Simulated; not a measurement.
# HgEr, PBE: a self-consistent calculation at fixed positions

Program: an electronic-structure code (development build), plane waves with its own PAW datasets. The cell matches entry 1524575 of the Crystallography Open Database, at 0.988 times its volume per atom.

## Input

Lengths are in Å, energies in eV and positions fractional. Keys for the starting density, mixing and convergence are left out.

```yaml
crystal:
  lattice:
    - [3.630097, 0.0, 0.0]
    - [0.0, 3.630097, 0.0]
    - [0.0, 0.0, 3.630097]
  atoms:
    - { symbol: Hg, position: [0.5, 0.5, 0.5] }
    - { symbol: Er, position: [0.0, 0.0, 0.0] }
kpoints:
  mp_grid: { grid: [5, 5, 5], shift: [0.0, 0.0, 0.0] }
magnetization:
  spin_polarized: false
scf:
  occupations: { method: fermi_dirac }
  lower_state_search: "off"
hamiltonian:
  pseudopotentials: { kind: paw }
  xc: pbe
basis:
  ecutwfc: 420
```

## Result

- Free energy: -25900.7054 eV per cell, -12950.3527 eV per atom (its zero depends on the PAW datasets)
- Energy extrapolated to zero smearing: -25900.4317 eV per cell
- Valence electrons: 42
- k-points at the start of the run: 10
- Spin: not polarised

Electrons near each atom are the smooth valence density's integral over a sphere (radii in Å: Hg 1.40, Er 1.40). The spheres may overlap, only waves up to 11 Å⁻¹ are summed, and the values aren't ionic charges.

| Atom | Electrons |
|---|---|
| Hg 1 | 18.73 |
| Er 2 | 20.03 |

Long-wave Fourier components of the smooth valence density, as its integral over the cell times exp(-iG·r), in electrons:

| h k l | d, Å | Re | Im |
|---|---|---|---|
| 0 0 1 | 3.630 | 1.85 | 0.00 |
| 0 1 0 | 3.630 | 1.85 | 0.00 |
| 1 0 0 | 3.630 | 1.85 | 0.00 |
| 0 1 1 | 2.567 | 23.8 | 0.00 |
| 0 1 -1 | 2.567 | 23.8 | 0.00 |
| 1 0 1 | 2.567 | 23.8 | 0.00 |
| 1 0 -1 | 2.567 | 23.8 | 0.00 |
| 1 1 0 | 2.567 | 23.8 | 0.00 |
| 1 -1 0 | 2.567 | 23.8 | 0.00 |
| 1 1 1 | 2.096 | 2.68 | 0.00 |
| 1 1 -1 | 2.096 | 2.68 | 0.00 |
| 1 -1 1 | 2.096 | 2.68 | 0.00 |
| 1 -1 -1 | 2.096 | 2.68 | 0.00 |
| 0 0 2 | 1.815 | 15.6 | 0.00 |

This state isn't known to be the ground state.
